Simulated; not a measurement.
# GdZn5, r2SCAN: a self-consistent calculation at fixed positions

Program: an electronic-structure code (development build), plane waves with its own PAW datasets. The cell is strained, with displaced atoms. It was generated, and needn't be a real material.

## Input

Lengths are in Å, energies in eV and positions fractional. Keys for the starting density, mixing and convergence are left out.

```yaml
crystal:
  lattice:
    - [2.703403, 4.652666, -0.011791]
    - [-2.845808, 4.734884, -0.129361]
    - [0.09206, -0.063812, 4.257117]
  atoms:
    - { symbol: Gd, position: [0.9586, 0.019781, 0.030608] }
    - { symbol: Zn, position: [0.541493, 0.469836, 0.487801] }
    - { symbol: Zn, position: [0.509167, 0.965464, 0.503905] }
    - { symbol: Zn, position: [0.035715, 0.472026, 0.526457] }
    - { symbol: Zn, position: [0.30648, 0.302195, 0.971993] }
    - { symbol: Zn, position: [0.659354, 0.655334, 0.013304] }
kpoints:
  mp_grid: { grid: [4, 4, 4], shift: [0.5, 0.0, 0.5] }
magnetization:
  spin_polarized: true
scf:
  occupations: { method: gaussian, width: 0.0639 }
hamiltonian:
  pseudopotentials: { kind: paw }
  xc: r2scan
basis:
  ecutwfc: 500
```

## Result

- Free energy: -25975.8259 eV per cell, -4329.3043 eV per atom (its zero depends on the PAW datasets)
- Energy extrapolated to zero smearing: -25975.8243 eV per cell
- Valence electrons: 78
- k-points at the start of the run: 32
- Spin: collinear
- Total spin moment of the cell: about 7.2 μB

Electrons near each atom are the smooth valence density's integral over a sphere (radii in Å: Gd 1.40, Zn 1.40). The spheres may overlap, only waves up to 11 Å⁻¹ are summed, and the values aren't ionic charges. The spin moments are the program's own, from other spheres that don't overlap.

| Atom | Electrons | Spin moment, μB |
|---|---|---|
| Gd 1 | 15.59 | 7.08 |
| Zn 2 | 11.34 | -0.01 |
| Zn 3 | 11.33 | -0.01 |
| Zn 4 | 11.36 | -0.01 |
| Zn 5 | 11.37 | -0.01 |
| Zn 6 | 11.38 | -0.01 |

Long-wave Fourier components of the smooth valence density, as its integral over the cell times exp(-iG·r), in electrons:

| h k l | d, Å | Re | Im |
|---|---|---|---|
| 0 1 0 | 4.835 | -5.38 | -4.51 |
| 1 0 0 | 4.713 | -5.79 | 3.57 |
| 1 1 0 | 4.691 | -8.34 | -2.92 |
| 0 0 1 | 4.253 | 2.93 | -0.48 |
| 0 1 -1 | 3.278 | 9.77 | 1.72 |
| 1 1 -1 | 3.197 | 10.4 | 5.75 |
| 1 0 1 | 3.191 | 14.4 | 0.91 |
| 1 0 -1 | 3.125 | 8.08 | 1.43 |
| 0 1 1 | 3.114 | 13.0 | -3.64 |
| 1 1 1 | 3.106 | 7.31 | -4.79 |
| 1 -1 0 | 2.772 | 17.0 | 5.04 |
| 1 2 0 | 2.758 | 16.7 | 2.99 |
| 2 1 0 | 2.691 | 15.9 | 14.5 |
| 0 2 0 | 2.417 | 19.9 | 4.00 |

This state isn't known to be the ground state.
